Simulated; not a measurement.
# Ru2Cr4O8, r2SCAN: a self-consistent calculation at fixed positions

Program: an electronic-structure code (development build), plane waves with its own PAW datasets. The cell is a known structure type with other elements put in, at an estimated volume. It was generated, and needn't be a real material.

## Input

Lengths are in Å, energies in eV and positions fractional. Keys for the starting density, mixing and convergence are left out.

```yaml
crystal:
  lattice:
    - [0.0, 4.19603897, 4.19603897]
    - [4.19603897, 0.0, 4.19603897]
    - [4.19603897, 4.19603897, 0.0]
  atoms:
    - { symbol: Ru, position: [0.375, 0.375, 0.375] }
    - { symbol: Ru, position: [0.625, 0.625, 0.625] }
    - { symbol: Cr, position: [0.0, 0.0, 0.5] }
    - { symbol: Cr, position: [0.0, 0.5, 0.0] }
    - { symbol: Cr, position: [0.0, 0.0, 0.0] }
    - { symbol: Cr, position: [0.5, 0.0, 0.0] }
    - { symbol: O, position: [0.2386, 0.2385, 0.2385] }
    - { symbol: O, position: [0.2156, 0.7615, 0.7614] }
    - { symbol: O, position: [0.2385, 0.2386, 0.7844] }
    - { symbol: O, position: [0.7615, 0.2156, 0.7615] }
    - { symbol: O, position: [0.7844, 0.2385, 0.2385] }
    - { symbol: O, position: [0.7615, 0.7614, 0.7615] }
    - { symbol: O, position: [0.2385, 0.7844, 0.2386] }
    - { symbol: O, position: [0.7614, 0.7615, 0.2156] }
kpoints:
  mp_grid: { grid: [4, 4, 4], shift: [0.0, 0.0, 0.0] }
magnetization:
  spin_polarized: false
scf:
  occupations: { method: gaussian, width: 0.0451 }
  lower_state_search: "off"
hamiltonian:
  pseudopotentials: { kind: paw }
  xc: r2scan
basis:
  ecutwfc: 500
```

## Result

- Free energy: -29855.2326 eV per cell, -2132.5166 eV per atom (its zero depends on the PAW datasets)
- Energy extrapolated to zero smearing: -29855.2238 eV per cell
- Valence electrons: 136
- k-points at the start of the run: 13
- Spin: not polarised

Electrons near each atom are the smooth valence density's integral over a sphere (radii in Å: Ru 1.40, Cr 1.40, O 0.95). The spheres may overlap, only waves up to 11 Å⁻¹ are summed, and the values aren't ionic charges.

| Atom | Electrons |
|---|---|
| Ru 1 | 15.39 |
| Ru 2 | 15.39 |
| Cr 3 | 14.05 |
| Cr 4 | 14.05 |
| Cr 5 | 14.05 |
| Cr 6 | 14.05 |
| O 7 | 5.78 |
| O 8 | 5.78 |
| O 9 | 5.78 |
| O 10 | 5.78 |
| O 11 | 5.78 |
| O 12 | 5.78 |
| O 13 | 5.78 |
| O 14 | 5.78 |

Long-wave Fourier components of the smooth valence density, as its integral over the cell times exp(-iG·r), in electrons:

| h k l | d, Å | Re | Im |
|---|---|---|---|
| 0 0 1 | 4.845 | 9.77 | 0.00 |
| 0 1 0 | 4.845 | 9.77 | 0.00 |
| 1 0 0 | 4.845 | 9.77 | 0.00 |
| 1 1 1 | 4.845 | -9.77 | 0.00 |
| 1 2 1 | 2.967 | -19.7 | 0.00 |
| 2 1 1 | 2.967 | -19.7 | 0.00 |
| 0 1 -1 | 2.967 | 19.7 | 0.00 |
| 1 0 -1 | 2.967 | 19.7 | 0.00 |
| 1 1 2 | 2.967 | -19.7 | 0.00 |
| 1 -1 0 | 2.967 | 19.7 | 0.00 |
| 0 1 2 | 2.530 | 26.9 | 0.00 |
| 0 2 1 | 2.530 | 26.9 | 0.00 |
| 1 0 2 | 2.530 | 26.9 | 0.00 |
| 1 1 -1 | 2.530 | -26.9 | 0.00 |

This state isn't known to be the ground state.
